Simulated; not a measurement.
# Zr2In2Au4, PBEsol: a self-consistent calculation at fixed positions

Program: an electronic-structure code (development build), plane waves with its own PAW datasets. The cell is strained, with displaced atoms. It was generated, and needn't be a real material.

## Input

Lengths are in Å, energies in eV and positions fractional. Keys for the starting density, mixing and convergence are left out.

```yaml
crystal:
  lattice:
    - [-3.379188, 0.024466, 3.384424]
    - [3.430342, 0.015541, 3.435578]
    - [-0.008925, 6.543585, 0.040006]
  atoms:
    - { symbol: Zr, position: [0.962965, 0.025987, 0.504255] }
    - { symbol: Zr, position: [0.559114, 0.493507, 0.017914] }
    - { symbol: In, position: [0.986744, 0.03796, 0.011128] }
    - { symbol: In, position: [0.488804, 0.54974, 0.49723] }
    - { symbol: Au, position: [0.992156, 0.532868, 0.267503] }
    - { symbol: Au, position: [0.527843, 0.962016, 0.79707] }
    - { symbol: Au, position: [0.94045, 0.52515, 0.70947] }
    - { symbol: Au, position: [0.489543, 0.013329, 0.221818] }
kpoints:
  mp_grid: { grid: [4, 4, 3], shift: [0.0, 0.5, 0.0] }
magnetization:
  spin_polarized: false
scf:
  occupations: { method: gaussian, width: 0.0256 }
  lower_state_search: "off"
hamiltonian:
  pseudopotentials: { kind: paw }
  xc: pbesol
basis:
  ecutwfc: 420
```

## Result

- Free energy: -71338.9106 eV per cell, -8917.3638 eV per atom (its zero depends on the PAW datasets)
- Energy extrapolated to zero smearing: -71338.9098 eV per cell
- Valence electrons: 126
- k-points at the start of the run: 24
- Spin: not polarised

Electrons near each atom are the smooth valence density's integral over a sphere (radii in Å: Zr 1.40, In 1.40, Au 1.40). The spheres may overlap, only waves up to 11 Å⁻¹ are summed, and the values aren't ionic charges.

| Atom | Electrons |
|---|---|
| Zr 1 | 10.00 |
| Zr 2 | 10.15 |
| In 3 | 11.65 |
| In 4 | 11.64 |
| Au 5 | 18.05 |
| Au 6 | 18.06 |
| Au 7 | 18.08 |
| Au 8 | 18.06 |

Long-wave Fourier components of the smooth valence density, as its integral over the cell times exp(-iG·r), in electrons:

| h k l | d, Å | Re | Im |
|---|---|---|---|
| 0 0 1 | 6.543 | 1.73 | -2.78 |
| 0 1 0 | 4.855 | 0.10 | 6.96 |
| 1 0 0 | 4.782 | -0.48 | 13.5 |
| 0 1 1 | 3.911 | 10.3 | -4.06 |
| 0 1 -1 | 3.887 | 17.7 | -4.27 |
| 1 0 1 | 3.880 | -14.7 | 1.38 |
| 1 0 -1 | 3.842 | -0.22 | 1.79 |
| 1 1 0 | 3.409 | -21.9 | -6.40 |
| 1 -1 0 | 3.405 | -20.3 | -0.95 |
| 0 0 2 | 3.272 | -16.6 | -3.41 |
| 1 1 1 | 3.039 | 3.35 | -1.85 |
| 1 -1 1 | 3.024 | -4.90 | -0.66 |
| 1 -1 -1 | 3.017 | 2.24 | -3.76 |
| 1 1 -1 | 3.009 | -6.39 | -1.13 |

This state isn't known to be the ground state.
